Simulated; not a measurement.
# Cs2I2Ag2Br2, PBE: a self-consistent calculation at fixed positions

Program: an electronic-structure code (development build), plane waves with its own PAW datasets. The cell is a known structure type with other elements put in, at an estimated volume. It was generated, and needn't be a real material.

## Input

Lengths are in Å, energies in eV and positions fractional. Keys for the starting density, mixing and convergence are left out.

```yaml
crystal:
  lattice:
    - [4.915238, 0.0, 0.0]
    - [2.457619, -7.966965, 0.0]
    - [0.0, 0.0, -7.771285]
  atoms:
    - { symbol: Cs, position: [0.39647, 0.20706, 0.25] }
    - { symbol: Cs, position: [0.60353, 0.79294, 0.75] }
    - { symbol: I, position: [0.29755, 0.4049, 0.75] }
    - { symbol: I, position: [0.70245, 0.5951, 0.25] }
    - { symbol: Ag, position: [0.88317, 0.23366, 0.75] }
    - { symbol: Ag, position: [0.11683, 0.76634, 0.25] }
    - { symbol: Br, position: [0.0, 0.0, 0.5] }
    - { symbol: Br, position: [0.0, 0.0, 0.0] }
kpoints:
  mp_grid: { grid: [4, 3, 3], shift: [0.5, 0.5, 0.0] }
magnetization:
  spin_polarized: false
scf:
  occupations: { method: fermi_dirac }
  lower_state_search: "off"
hamiltonian:
  pseudopotentials: { kind: paw }
  xc: pbe
basis:
  ecutwfc: 420
```

## Result

- Free energy: -47122.9065 eV per cell, -5890.3633 eV per atom (its zero depends on the PAW datasets)
- Energy extrapolated to zero smearing: -47122.9065 eV per cell
- Valence electrons: 104
- k-points at the start of the run: 12
- Spin: not polarised

Electrons near each atom are the smooth valence density's integral over a sphere (radii in Å: Cs 1.40, I 1.40, Ag 1.40, Br 1.40). The spheres may overlap, only waves up to 11 Å⁻¹ are summed, and the values aren't ionic charges.

| Atom | Electrons |
|---|---|
| Cs 1 | 6.69 |
| Cs 2 | 6.69 |
| I 3 | 15.12 |
| I 4 | 15.12 |
| Ag 5 | 17.99 |
| Ag 6 | 17.99 |
| Br 7 | 6.14 |
| Br 8 | 6.14 |

Long-wave Fourier components of the smooth valence density, as its integral over the cell times exp(-iG·r), in electrons:

| h k l | d, Å | Re | Im |
|---|---|---|---|
| 0 1 0 | 7.967 | -5.80 | 0.00 |
| 0 1 1 | 5.563 | 37.3 | 0.00 |
| 0 1 -1 | 5.563 | -37.3 | 0.00 |
| 1 0 0 | 4.697 | 16.8 | 0.00 |
| 1 1 0 | 4.697 | 16.8 | 0.00 |
| 1 0 1 | 4.020 | -1.78 | 0.00 |
| 1 0 -1 | 4.020 | 1.78 | 0.00 |
| 1 1 1 | 4.020 | 1.78 | 0.00 |
| 1 1 -1 | 4.020 | -1.78 | 0.00 |
| 0 2 0 | 3.983 | -19.3 | 0.00 |
| 0 0 2 | 3.886 | -54.3 | 0.00 |
| 1 2 0 | 3.607 | 12.2 | 0.00 |
| 1 -1 0 | 3.607 | 12.2 | 0.00 |
| 0 2 1 | 3.545 | -19.9 | 0.00 |

This state isn't known to be the ground state.
